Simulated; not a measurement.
# Ag8Te4, PBE: a self-consistent calculation at fixed positions

Program: an electronic-structure code (development build), plane waves with its own PAW datasets. The cell matches entry 5910144 of the Crystallography Open Database, at 0.994 times its volume per atom.

## Input

Lengths are in Å, energies in eV and positions fractional. Keys for the starting density, mixing and convergence are left out.

```yaml
crystal:
  lattice:
    - [8.07341, 0.0, 0.0]
    - [0.0, 4.470813, 0.0]
    - [3.160346, 0.0, 7.470908]
  atoms:
    - { symbol: Ag, position: [0.647, 0.152, 0.371] }
    - { symbol: Ag, position: [0.853, 0.652, 0.129] }
    - { symbol: Ag, position: [0.353, 0.848, 0.629] }
    - { symbol: Ag, position: [0.147, 0.348, 0.871] }
    - { symbol: Ag, position: [0.337, 0.837, 0.995] }
    - { symbol: Ag, position: [0.163, 0.337, 0.505] }
    - { symbol: Ag, position: [0.663, 0.163, 0.005] }
    - { symbol: Ag, position: [0.837, 0.663, 0.495] }
    - { symbol: Te, position: [0.029, 0.159, 0.243] }
    - { symbol: Te, position: [0.471, 0.659, 0.257] }
    - { symbol: Te, position: [0.971, 0.841, 0.757] }
    - { symbol: Te, position: [0.529, 0.341, 0.743] }
kpoints:
  mp_grid: { grid: [3, 4, 3], shift: [0.5, 0.5, 0.5] }
magnetization:
  spin_polarized: false
scf:
  occupations: { method: fermi_dirac }
  lower_state_search: "off"
hamiltonian:
  pseudopotentials: { kind: paw }
  xc: pbe
basis:
  ecutwfc: 420
```

## Result

- Free energy: -88644.8462 eV per cell, -7387.0705 eV per atom (its zero depends on the PAW datasets)
- Energy extrapolated to zero smearing: -88644.8363 eV per cell
- Valence electrons: 216
- k-points at the start of the run: 10
- Spin: not polarised

Electrons near each atom are the smooth valence density's integral over a sphere (radii in Å: Ag 1.40, Te 1.40). The spheres may overlap, only waves up to 11 Å⁻¹ are summed, and the values aren't ionic charges.

| Atom | Electrons |
|---|---|
| Ag 1 | 18.06 |
| Ag 2 | 18.06 |
| Ag 3 | 18.06 |
| Ag 4 | 18.06 |
| Ag 5 | 17.99 |
| Ag 6 | 17.99 |
| Ag 7 | 17.99 |
| Ag 8 | 17.99 |
| Te 9 | 14.11 |
| Te 10 | 14.11 |
| Te 11 | 14.11 |
| Te 12 | 14.11 |

Long-wave Fourier components of the smooth valence density, as its integral over the cell times exp(-iG·r), in electrons:

| h k l | d, Å | Re | Im |
|---|---|---|---|
| 1 0 1 | 6.745 | 26.9 | 0.00 |
| 1 0 -1 | 4.471 | -33.2 | 0.00 |
| 0 1 1 | 3.836 | 8.17 | 0.00 |
| 0 1 -1 | 3.836 | 8.17 | 0.00 |
| 1 1 0 | 3.832 | -12.2 | 0.00 |
| 1 -1 0 | 3.832 | -12.2 | 0.00 |
| 0 0 2 | 3.736 | 10.5 | 0.00 |
| 1 1 1 | 3.727 | 0.74 | 0.00 |
| 1 -1 1 | 3.727 | -0.74 | 0.00 |
| 2 0 0 | 3.718 | -0.93 | 0.00 |
| 2 0 2 | 3.373 | -14.5 | 0.00 |
| 1 1 -1 | 3.161 | 27.4 | 0.00 |
| 1 -1 -1 | 3.161 | -27.4 | 0.00 |
| 1 1 2 | 2.992 | -54.6 | 0.00 |

This state isn't known to be the ground state.
